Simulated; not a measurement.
# F12Sn2Cu2, PBE +U: a self-consistent calculation at fixed positions

Program: an electronic-structure code (development build), plane waves with its own PAW datasets. The cell matches entry 8103869 of the Crystallography Open Database, at 1.005 times its volume per atom.

## Input

Lengths are in Å, energies in eV and positions fractional. Keys for the starting density, mixing and convergence are left out.

```yaml
crystal:
  lattice:
    - [5.51143258, 0.0, 0.0]
    - [-4.53547935, 9.16478226, 0.0]
    - [-0.23175459, -3.0739532, 4.27566183]
  atoms:
    - { symbol: F, position: [0.748, 0.059, 0.871] }
    - { symbol: F, position: [0.748, 0.559, 0.871] }
    - { symbol: F, position: [0.252, 0.441, 0.129] }
    - { symbol: F, position: [0.252, 0.941, 0.129] }
    - { symbol: F, position: [0.737, 0.438, 0.266] }
    - { symbol: F, position: [0.737, 0.938, 0.266] }
    - { symbol: F, position: [0.263, 0.062, 0.734] }
    - { symbol: F, position: [0.263, 0.562, 0.734] }
    - { symbol: Sn, position: [0.5, 0.0, 0.5] }
    - { symbol: Sn, position: [0.5, 0.5, 0.5] }
    - { symbol: Cu, position: [0.0, 0.0, 0.0], spin: 1.0 }
    - { symbol: Cu, position: [0.0, 0.5, 0.0], spin: -1.0 }
    - { symbol: F, position: [0.25, 0.2485, 0.364] }
    - { symbol: F, position: [0.25, 0.7485, 0.364] }
    - { symbol: F, position: [0.75, 0.2515, 0.636] }
    - { symbol: F, position: [0.75, 0.7515, 0.636] }
kpoints:
  mp_grid: { grid: [4, 3, 4], shift: [0.0, 0.5, 0.5] }
magnetization:
  spin_polarized: true
scf:
  occupations: { method: gaussian, width: 0.2697 }
hamiltonian:
  pseudopotentials: { kind: paw }
  xc: pbe
  hubbard:
    projectors: all-electron-ortho-atomic
    sites: [{ species: Cu, l: d, u_eff: 1.14 }]
basis:
  ecutwfc: 420
```

## Result

- Free energy: -34998.6167 eV per cell, -2187.4135 eV per atom (its zero depends on the PAW datasets)
- Energy extrapolated to zero smearing: -34998.6095 eV per cell
- Valence electrons: 150
- k-points at the start of the run: 24
- Spin: collinear
- Total spin moment of the cell: about 0.0 μB

Electrons near each atom are the smooth valence density's integral over a sphere (radii in Å: F 0.96, Sn 1.40, Cu 1.40). The spheres may overlap, only waves up to 11 Å⁻¹ are summed, and the values aren't ionic charges. The spin moments are the program's own, from other spheres that don't overlap.

| Atom | Electrons | Spin moment, μB |
|---|---|---|
| F 1 | 6.74 | 0.04 |
| F 2 | 6.74 | -0.04 |
| F 3 | 6.74 | -0.04 |
| F 4 | 6.74 | 0.04 |
| F 5 | 6.75 | 0.00 |
| F 6 | 6.75 | 0.00 |
| F 7 | 6.75 | 0.00 |
| F 8 | 6.75 | 0.00 |
| Sn 9 | 13.00 | 0.00 |
| Sn 10 | 13.00 | 0.00 |
| Cu 11 | 18.67 | 0.76 |
| Cu 12 | 18.67 | -0.76 |
| F 13 | 6.74 | 0.04 |
| F 14 | 6.74 | -0.04 |
| F 15 | 6.74 | -0.04 |
| F 16 | 6.74 | 0.04 |

Long-wave Fourier components of the smooth valence density, as its integral over the cell times exp(-iG·r), in electrons:

| h k l | d, Å | Re | Im |
|---|---|---|---|
| 1 0 0 | 4.636 | 9.71 | 0.00 |
| 0 2 -1 | 4.321 | 10.1 | 0.00 |
| 0 0 1 | 4.276 | 10.5 | 0.00 |
| 1 -2 0 | 4.217 | 11.8 | 0.00 |
| 1 0 -1 | 3.880 | 62.0 | 0.00 |
| 0 2 0 | 3.721 | 60.3 | 0.00 |
| 1 -2 1 | 3.718 | 60.0 | 0.00 |
| 1 2 -1 | 2.797 | 36.2 | 0.00 |
| 2 -2 0 | 2.740 | 31.1 | 0.00 |
| 1 0 1 | 2.712 | 32.2 | 0.00 |
| 0 2 -2 | 2.633 | 18.2 | 0.00 |
| 1 -2 -1 | 2.586 | 10.2 | 0.00 |
| 1 -4 1 | 2.555 | 11.5 | 0.00 |
| 2 0 -1 | 2.417 | 16.5 | 0.00 |

This state isn't known to be the ground state.
